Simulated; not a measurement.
# Cd2Gd, PBE: a self-consistent calculation at fixed positions

Program: an electronic-structure code (development build), plane waves with its own PAW datasets. The cell is a known structure type with other elements put in, at an estimated volume. It was generated, and needn't be a real material.

## Input

Lengths are in Å, energies in eV and positions fractional. Keys for the starting density, mixing and convergence are left out.

```yaml
crystal:
  lattice:
    - [0.0, 3.851882, 0.0]
    - [3.851882, 0.0, 0.0]
    - [1.925941, 1.925941, -4.806191]
  atoms:
    - { symbol: Cd, position: [0.326, 0.326, 0.348] }
    - { symbol: Cd, position: [0.674, 0.674, 0.652] }
    - { symbol: Gd, position: [0.0, 0.0, 0.0] }
kpoints:
  mp_grid: { grid: [5, 5, 4], shift: [0.0, 0.0, 0.0] }
magnetization:
  spin_polarized: false
scf:
  occupations: { method: fermi_dirac, width: 0.0762 }
  lower_state_search: "off"
hamiltonian:
  pseudopotentials: { kind: paw }
  xc: pbe
basis:
  ecutwfc: 420
```

## Result

- Free energy: -25834.5976 eV per cell, -8611.5325 eV per atom (its zero depends on the PAW datasets)
- Energy extrapolated to zero smearing: -25834.3116 eV per cell
- Valence electrons: 58
- k-points at the start of the run: 33
- Spin: not polarised

Electrons near each atom are the smooth valence density's integral over a sphere (radii in Å: Cd 1.40, Gd 1.40). The spheres may overlap, only waves up to 11 Å⁻¹ are summed, and the values aren't ionic charges.

| Atom | Electrons |
|---|---|
| Cd 1 | 18.83 |
| Cd 2 | 18.83 |
| Gd 3 | 15.90 |

Long-wave Fourier components of the smooth valence density, as its integral over the cell times exp(-iG·r), in electrons:

| h k l | d, Å | Re | Im |
|---|---|---|---|
| 0 0 1 | 4.806 | -5.37 | 0.00 |
| 0 1 0 | 3.575 | -1.75 | 0.00 |
| 0 1 1 | 3.575 | -1.75 | 0.00 |
| 1 0 0 | 3.575 | -1.75 | 0.00 |
| 1 0 1 | 3.575 | -1.75 | 0.00 |
| 1 1 1 | 2.724 | 34.7 | 0.00 |
| 1 -1 0 | 2.724 | 34.7 | 0.00 |
| 0 1 2 | 2.463 | 31.5 | 0.00 |
| 0 1 -1 | 2.463 | 31.5 | 0.00 |
| 1 0 2 | 2.463 | 31.5 | 0.00 |
| 1 0 -1 | 2.463 | 31.5 | 0.00 |
| 0 0 2 | 2.403 | 1.05 | 0.00 |
| 1 1 0 | 2.370 | -4.35 | 0.00 |
| 1 1 2 | 2.370 | -4.35 | 0.00 |

This state isn't known to be the ground state.
